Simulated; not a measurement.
# CrSb2O6, a composed functional: a self-consistent calculation at fixed positions

Program: an electronic-structure code (development build), plane waves with its own PAW datasets. The cell is a known structure type with other elements put in, at an estimated volume. It was generated, and needn't be a real material.

## Input

Lengths are in Å, energies in eV and positions fractional. Keys for the starting density, mixing and convergence are left out.

```yaml
crystal:
  lattice:
    - [4.87975543, 0.0, 0.0]
    - [-2.43987822, 4.2259947, 0.0]
    - [0.0, 0.0, 4.9192839]
  atoms:
    - { symbol: Cr, position: [0.0, 0.0, 0.0] }
    - { symbol: Sb, position: [0.33333, 0.66667, 0.5] }
    - { symbol: Sb, position: [0.66667, 0.33333, 0.5] }
    - { symbol: O, position: [0.6243, 0.0, 0.2913] }
    - { symbol: O, position: [0.0, 0.6243, 0.2913] }
    - { symbol: O, position: [0.3757, 0.3757, 0.2913] }
    - { symbol: O, position: [0.0, 0.3757, 0.7087] }
    - { symbol: O, position: [0.3757, 0.0, 0.7087] }
    - { symbol: O, position: [0.6243, 0.6243, 0.7087] }
kpoints:
  mp_grid: { grid: [4, 4, 4], shift: [0.0, 0.0, 0.0] }
magnetization:
  spin_polarized: false
scf:
  occupations: { method: cold, width: 0.0203 }
  lower_state_search: "off"
hamiltonian:
  pseudopotentials: { kind: paw }
  xc: { exchange: { slater: 0.34, rpw86: 0.66 }, correlation: pbe }
basis:
  ecutwfc: 420
```

## Result

- Free energy: -19636.6683 eV per cell, -2181.8520 eV per atom (its zero depends on the PAW datasets)
- Energy extrapolated to zero smearing: -19636.6693 eV per cell
- Valence electrons: 80
- k-points at the start of the run: 13
- Spin: not polarised

Electrons near each atom are the smooth valence density's integral over a sphere (radii in Å: Cr 1.40, Sb 1.40, O 0.95). The spheres may overlap, only waves up to 11 Å⁻¹ are summed, and the values aren't ionic charges.

| Atom | Electrons |
|---|---|
| Cr 1 | 12.74 |
| Sb 2 | 15.52 |
| Sb 3 | 15.52 |
| O 4 | 5.94 |
| O 5 | 5.94 |
| O 6 | 5.94 |
| O 7 | 5.94 |
| O 8 | 5.94 |
| O 9 | 5.94 |

Long-wave Fourier components of the smooth valence density, as its integral over the cell times exp(-iG·r), in electrons:

| h k l | d, Å | Re | Im |
|---|---|---|---|
| 0 0 1 | 4.919 | -20.0 | 0.00 |
| 0 1 0 | 4.226 | -4.23 | 0.00 |
| 1 0 0 | 4.226 | -4.23 | 0.00 |
| 1 -1 0 | 4.226 | -4.23 | 0.00 |
| 0 1 1 | 3.206 | 19.8 | 0.00 |
| 0 1 -1 | 3.206 | 19.8 | 0.00 |
| 1 0 1 | 3.206 | 19.8 | 0.00 |
| 1 0 -1 | 3.206 | 19.8 | 0.00 |
| 1 -1 1 | 3.206 | 19.8 | 0.00 |
| 1 -1 -1 | 3.206 | 19.8 | 0.00 |
| 0 0 2 | 2.460 | 2.96 | 0.00 |
| 1 1 0 | 2.440 | 11.8 | 0.00 |
| 1 -2 0 | 2.440 | 11.8 | 0.00 |
| 2 -1 0 | 2.440 | 11.8 | 0.00 |

This state isn't known to be the ground state.
